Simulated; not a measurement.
# NiO4H4, PBE: a self-consistent calculation at fixed positions

Program: an electronic-structure code (development build), plane waves with its own PAW datasets. The system is an isolated atom, molecule or cluster in a periodic box.

## Input

Lengths are in Å, energies in eV and positions fractional. Keys for the starting density, mixing and convergence are left out.

```yaml
crystal:
  lattice:
    - [11.350435, 0.0, 0.0]
    - [0.0, 11.350435, 0.0]
    - [0.0, 0.0, 11.350435]
  atoms:
    - { symbol: Ni, position: [0.5, 0.5, 0.5] }
    - { symbol: O, position: [0.598832629, 0.598832629, 0.598832629] }
    - { symbol: H, position: [0.588036137, 0.588036137, 0.68299069] }
    - { symbol: O, position: [0.598832629, 0.401167371, 0.401167371] }
    - { symbol: H, position: [0.651339172, 0.348660828, 0.443615381] }
    - { symbol: O, position: [0.401167371, 0.598832629, 0.401167371] }
    - { symbol: H, position: [0.348660828, 0.651339172, 0.443615381] }
    - { symbol: O, position: [0.401167371, 0.401167371, 0.598832629] }
    - { symbol: H, position: [0.411963863, 0.411963863, 0.68299069] }
kpoints:
  mp_grid: { grid: [1, 1, 1], shift: [0.0, 0.0, 0.0] }
magnetization:
  spin_polarized: false
scf:
  occupations: { method: gaussian, width: 0.1471 }
  lower_state_search: "off"
hamiltonian:
  pseudopotentials: { kind: paw }
  xc: pbe
basis:
  ecutwfc: 420
```

## Result

- Free energy: -8166.4458 eV per cell, -907.3829 eV per atom (its zero depends on the PAW datasets)
- Energy extrapolated to zero smearing: -8166.3463 eV per cell
- Valence electrons: 46
- k-points at the start of the run: 1
- Spin: not polarised

Electrons near each atom are the smooth valence density's integral over a sphere (radii in Å: Ni 1.38, O 0.95, H 0.66). The spheres may overlap, only waves up to 11 Å⁻¹ are summed, and the values aren't ionic charges.

| Atom | Electrons |
|---|---|
| Ni 1 | 17.67 |
| O 2 | 5.67 |
| H 3 | 1.04 |
| O 4 | 5.68 |
| H 5 | 1.04 |
| O 6 | 5.68 |
| H 7 | 1.04 |
| O 8 | 5.67 |
| H 9 | 1.04 |

Long-wave Fourier components of the smooth valence density, as its integral over the cell times exp(-iG·r), in electrons:

| h k l | d, Å | Re | Im |
|---|---|---|---|
| 0 0 1 | 11.350 | -39.3 | 0.82 |
| 0 1 0 | 11.350 | -39.4 | 0.00 |
| 1 0 0 | 11.350 | -39.4 | 0.00 |
| 0 1 1 | 8.026 | 34.0 | -0.81 |
| 0 1 -1 | 8.026 | 34.0 | 0.81 |
| 1 0 1 | 8.026 | 34.0 | -0.81 |
| 1 0 -1 | 8.026 | 34.0 | 0.81 |
| 1 1 0 | 8.026 | 34.7 | 0.00 |
| 1 -1 0 | 8.026 | 33.7 | 0.00 |
| 1 1 1 | 6.553 | -30.5 | -4.54 |
| 1 1 -1 | 6.553 | -30.5 | 4.54 |
| 1 -1 1 | 6.553 | -29.2 | 6.03 |
| 1 -1 -1 | 6.553 | -29.2 | -6.03 |
| 0 0 2 | 5.675 | 23.6 | -0.29 |

This state isn't known to be the ground state.
